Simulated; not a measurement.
# Hg4Ge4Ag4S4, LDA: a self-consistent calculation at fixed positions

Program: an electronic-structure code (development build), plane waves with its own PAW datasets. The cell is a known structure type with other elements put in, at an estimated volume. It was generated, and needn't be a real material.

## Input

Lengths are in Å, energies in eV and positions fractional. Keys for the starting density, mixing and convergence are left out.

```yaml
crystal:
  lattice:
    - [9.097893, 0.0, 0.0]
    - [0.0, 4.39524, 0.0]
    - [0.0, 0.0, 8.888551]
  atoms:
    - { symbol: Hg, position: [0.25, 0.5, 0.76843] }
    - { symbol: Hg, position: [0.75, 0.5, 0.23157] }
    - { symbol: Ge, position: [0.25, 0.0, 0.984] }
    - { symbol: Ge, position: [0.75, 0.0, 0.016] }
    - { symbol: Ge, position: [0.25, 0.0, 0.4843] }
    - { symbol: Ge, position: [0.75, 0.0, 0.5157] }
    - { symbol: Ag, position: [0.0768, 0.0, 0.2061] }
    - { symbol: Ag, position: [0.4232, 0.0, 0.2061] }
    - { symbol: Ag, position: [0.5768, 0.0, 0.7939] }
    - { symbol: Ag, position: [0.9232, 0.0, 0.7939] }
    - { symbol: S, position: [0.0058, 0.5, 0.7497] }
    - { symbol: S, position: [0.4942, 0.5, 0.7497] }
    - { symbol: S, position: [0.5058, 0.5, 0.2503] }
    - { symbol: S, position: [0.9942, 0.5, 0.2503] }
    - { symbol: Hg, position: [0.0, 0.5, 0.5] }
    - { symbol: Hg, position: [0.5, 0.5, 0.5] }
kpoints:
  mp_grid: { grid: [2, 4, 2], shift: [0.5, 0.0, 0.5] }
magnetization:
  spin_polarized: false
scf:
  occupations: { method: cold, width: 0.113 }
  lower_state_search: "off"
hamiltonian:
  pseudopotentials: { kind: paw }
  xc: lda
basis:
  ecutwfc: 420
```

## Result

- Free energy: -104254.2701 eV per cell, -6515.8919 eV per atom (its zero depends on the PAW datasets)
- Energy extrapolated to zero smearing: -104254.2652 eV per cell
- Valence electrons: 236
- k-points at the start of the run: 3
- Spin: not polarised

Electrons near each atom are the smooth valence density's integral over a sphere (radii in Å: Hg 1.40, Ge 1.40, Ag 1.40, S 1.32). The spheres may overlap, only waves up to 11 Å⁻¹ are summed, and the values aren't ionic charges.

| Atom | Electrons |
|---|---|
| Hg 1 | 18.91 |
| Hg 2 | 18.91 |
| Ge 3 | 12.71 |
| Ge 4 | 12.71 |
| Ge 5 | 12.52 |
| Ge 6 | 12.52 |
| Ag 7 | 18.23 |
| Ag 8 | 18.23 |
| Ag 9 | 18.23 |
| Ag 10 | 18.23 |
| S 11 | 5.76 |
| S 12 | 5.76 |
| S 13 | 5.76 |
| S 14 | 5.76 |
| Hg 15 | 18.98 |
| Hg 16 | 18.98 |

Long-wave Fourier components of the smooth valence density, as its integral over the cell times exp(-iG·r), in electrons:

| h k l | d, Å | Re | Im |
|---|---|---|---|
| 0 0 1 | 8.889 | -13.6 | 0.00 |
| 1 0 1 | 6.358 | 5.35 | 0.00 |
| 1 0 -1 | 6.358 | -5.35 | 0.00 |
| 2 0 0 | 4.549 | 5.69 | 0.00 |
| 0 0 2 | 4.444 | -23.2 | 0.00 |
| 0 1 0 | 4.395 | 28.6 | 0.00 |
| 2 0 1 | 4.049 | -24.5 | 0.00 |
| 2 0 -1 | 4.049 | -24.5 | 0.00 |
| 1 0 2 | 3.993 | 1.15 | 0.00 |
| 1 0 -2 | 3.993 | -1.15 | 0.00 |
| 0 1 1 | 3.940 | 42.6 | 0.00 |
| 0 1 -1 | 3.940 | 42.6 | 0.00 |
| 1 1 1 | 3.615 | -54.0 | 0.00 |
| 1 1 -1 | 3.615 | 54.0 | 0.00 |

This state isn't known to be the ground state.
